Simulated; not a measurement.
# RbNbO3, r2SCAN with spin-orbit coupling: a self-consistent calculation at fixed positions

Program: an electronic-structure code (development build), plane waves with its own PAW datasets. The cell is strained, with displaced atoms. It was generated, and needn't be a real material.

## Input

Lengths are in Å, energies in eV and positions fractional. Keys for the starting density, mixing and convergence are left out.

```yaml
crystal:
  lattice:
    - [-3.988337, -0.084148, 0.034412]
    - [-0.086598, -2.86123, 2.780247]
    - [0.036065, 3.027677, 2.945474]
  atoms:
    - { symbol: Rb, position: [0.99684, 0.051907, 0.012957] }
    - { symbol: Nb, position: [0.50014, 0.47459, 0.479686], spin: 1, spin_axis: [0.00854, 0.71674, 0.69728] }
    - { symbol: O, position: [0.965582, 0.571925, 0.533511] }
    - { symbol: O, position: [0.469894, 0.055273, 0.598887] }
    - { symbol: O, position: [0.511996, 0.564729, 0.067125] }
kpoints:
  mp_grid: { grid: [5, 5, 4], shift: [0.0, 0.5, 0.5] }
magnetization:
  noncollinear: true
  spin_orbit: true
scf:
  occupations: { method: gaussian, width: 0.0471 }
hamiltonian:
  pseudopotentials: { kind: paw_fr }
  xc: r2scan
basis:
  ecutwfc: 500
```

## Result

- Free energy: -9542.6181 eV per cell, -1908.5236 eV per atom (its zero depends on the PAW datasets)
- Energy extrapolated to zero smearing: -9542.6181 eV per cell
- Valence electrons: 40
- k-points at the start of the run: 100
- Spin: spinor wavefunctions, with every site's spin moment under 0.01 μB

Electrons near each atom are the smooth valence density's integral over a sphere (radii in Å: Rb 1.40, Nb 1.40, O 0.95). The spheres may overlap, only waves up to 11 Å⁻¹ are summed, and the values aren't ionic charges.

| Atom | Electrons |
|---|---|
| Rb 1 | 7.59 |
| Nb 2 | 12.36 |
| O 3 | 5.77 |
| O 4 | 5.84 |
| O 5 | 5.80 |

Long-wave Fourier components of the smooth valence density, as the integral over the cell of the density times exp(-iG·r), in electrons:

| h k l | d, Å | Re | Im |
|---|---|---|---|
| 0 0 1 | 4.222 | -7.50 | 0.39 |
| 0 1 0 | 3.985 | -7.59 | -0.60 |
| 1 0 0 | 3.985 | -7.97 | 0.68 |
| 0 1 -1 | 2.939 | 5.91 | -3.14 |
| 1 0 -1 | 2.922 | 5.21 | -0.62 |
| 1 1 0 | 2.880 | 5.24 | -0.49 |
| 1 0 1 | 2.874 | 5.92 | 0.81 |
| 0 1 1 | 2.859 | 7.71 | 4.46 |
| 1 -1 0 | 2.760 | 6.49 | -3.23 |
| 1 1 -1 | 2.415 | 8.88 | 0.61 |
| 1 1 1 | 2.345 | 6.10 | -9.60 |
| 1 -1 1 | 2.318 | 8.38 | 1.84 |
| 1 -1 -1 | 2.302 | 4.20 | 11.2 |
| 0 0 2 | 2.111 | 12.4 | -6.27 |

This state isn't known to be the ground state.
